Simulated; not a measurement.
# AuSi2, r2SCAN: a self-consistent calculation at fixed positions

Program: an electronic-structure code (development build), plane waves with its own PAW datasets. The cell is a known structure type with other elements put in, at an estimated volume. It was generated, and needn't be a real material.

## Input

Lengths are in Å, energies in eV and positions fractional. Keys for the starting density, mixing and convergence are left out.

```yaml
crystal:
  lattice:
    - [0.0, 3.249568, 0.0]
    - [3.249568, 0.0, 0.0]
    - [1.624784, 1.624784, -3.991384]
  atoms:
    - { symbol: Au, position: [0.0, 0.0, 0.0] }
    - { symbol: Si, position: [0.333, 0.333, 0.334] }
    - { symbol: Si, position: [0.667, 0.667, 0.666] }
kpoints:
  mp_grid: { grid: [6, 6, 5], shift: [0.0, 0.0, 0.5] }
magnetization:
  spin_polarized: false
scf:
  occupations: { method: gaussian, width: 0.0463 }
  lower_state_search: "off"
hamiltonian:
  pseudopotentials: { kind: paw }
  xc: r2scan
basis:
  ecutwfc: 500
```

## Result

- Free energy: -14439.0802 eV per cell, -4813.0267 eV per atom (its zero depends on the PAW datasets)
- Energy extrapolated to zero smearing: -14439.0796 eV per cell
- Valence electrons: 27
- k-points at the start of the run: 55
- Spin: not polarised

Electrons near each atom are the smooth valence density's integral over a sphere (radii in Å: Au 1.40, Si 1.40). The spheres may overlap, only waves up to 11 Å⁻¹ are summed, and the values aren't ionic charges.

| Atom | Electrons |
|---|---|
| Au 1 | 18.24 |
| Si 2 | 3.56 |
| Si 3 | 3.56 |

Long-wave Fourier components of the smooth valence density, as its integral over the cell times exp(-iG·r), in electrons:

| h k l | d, Å | Re | Im |
|---|---|---|---|
| 0 0 1 | 3.991 | 12.3 | 0.00 |
| 0 1 0 | 3.010 | 10.7 | 0.00 |
| 0 1 1 | 3.010 | 10.7 | 0.00 |
| 1 0 0 | 3.010 | 10.7 | 0.00 |
| 1 0 1 | 3.010 | 10.7 | 0.00 |
| 1 1 1 | 2.298 | 9.27 | 0.00 |
| 1 -1 0 | 2.298 | 9.28 | 0.00 |
| 0 1 2 | 2.059 | 7.49 | 0.00 |
| 0 1 -1 | 2.059 | 7.49 | 0.00 |
| 1 0 2 | 2.059 | 7.49 | 0.00 |
| 1 0 -1 | 2.059 | 7.49 | 0.00 |
| 0 0 2 | 1.996 | 7.07 | 0.00 |
| 1 1 0 | 1.991 | 7.01 | 0.00 |
| 1 1 2 | 1.991 | 7.01 | 0.00 |

This state isn't known to be the ground state.
